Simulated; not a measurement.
# AuNMn3, revPBE with spin-orbit coupling: a self-consistent calculation at fixed positions

Program: an electronic-structure code (development build), plane waves with its own PAW datasets. The cell is a known structure type with other elements put in, then strained and with its atoms displaced. It was generated, and needn't be a real material.

## Input

Lengths are in Å, energies in eV and positions fractional. Keys for the starting density, mixing and convergence are left out.

```yaml
crystal:
  lattice:
    - [4.031397, 0.000992, 0.000174]
    - [0.000992, 4.034311, -0.000524]
    - [0.000174, -0.000524, 4.033417]
  atoms:
    - { symbol: Au, position: [0.990782, 0.019082, 0.958663] }
    - { symbol: "N", position: [0.453055, 0.468488, 0.489772] }
    - { symbol: Mn, position: [0.002889, 0.486911, 0.474294] }
    - { symbol: Mn, position: [0.492652, 0.968959, 0.498914] }
    - { symbol: Mn, position: [0.477656, 0.567933, 0.036867] }
kpoints:
  mp_grid: { grid: [5, 5, 5], shift: [0.5, 0.0, 0.0] }
magnetization:
  noncollinear: true
  spin_orbit: true
scf:
  occupations: { method: fermi_dirac, width: 0.0371 }
hamiltonian:
  pseudopotentials: { kind: paw_fr }
  xc: revpbe
basis:
  ecutwfc: 420
```

## Result

- Free energy: -25287.6305 eV per cell, -5057.5261 eV per atom (its zero depends on the PAW datasets)
- Energy extrapolated to zero smearing: -25287.6123 eV per cell
- Valence electrons: 69
- k-points at the start of the run: 63
- Spin: spinor wavefunctions, with every site's spin moment under 0.01 μB

Electrons near each atom are the smooth valence density's integral over a sphere (radii in Å: Au 1.40, N 1.02, Mn 1.40). The spheres may overlap, only waves up to 11 Å⁻¹ are summed, and the values aren't ionic charges.

| Atom | Electrons |
|---|---|
| Au 1 | 17.88 |
| N 2 | 5.06 |
| Mn 3 | 14.82 |
| Mn 4 | 14.70 |
| Mn 5 | 14.77 |

Long-wave Fourier components of the smooth valence density, as its integral over the cell times exp(-iG·r), in electrons:

| h k l | d, Å | Re | Im |
|---|---|---|---|
| 0 1 0 | 4.034 | -0.74 | 3.87 |
| 0 0 1 | 4.033 | -2.27 | -1.39 |
| 1 0 0 | 4.031 | -1.33 | -2.80 |
| 0 1 -1 | 2.853 | 3.75 | -4.47 |
| 1 1 0 | 2.852 | 3.73 | -5.06 |
| 0 1 1 | 2.852 | 6.07 | 9.00 |
| 1 0 1 | 2.852 | 3.62 | 4.69 |
| 1 0 -1 | 2.851 | 4.80 | -2.98 |
| 1 -1 0 | 2.851 | 2.63 | 10.2 |
| 1 1 -1 | 2.329 | 31.5 | -3.19 |
| 1 1 1 | 2.329 | 30.6 | 0.08 |
| 1 -1 1 | 2.328 | 30.6 | 5.41 |
| 1 -1 -1 | 2.328 | 28.9 | 1.79 |
| 0 2 0 | 2.017 | 28.2 | -2.42 |

This state isn't known to be the ground state.
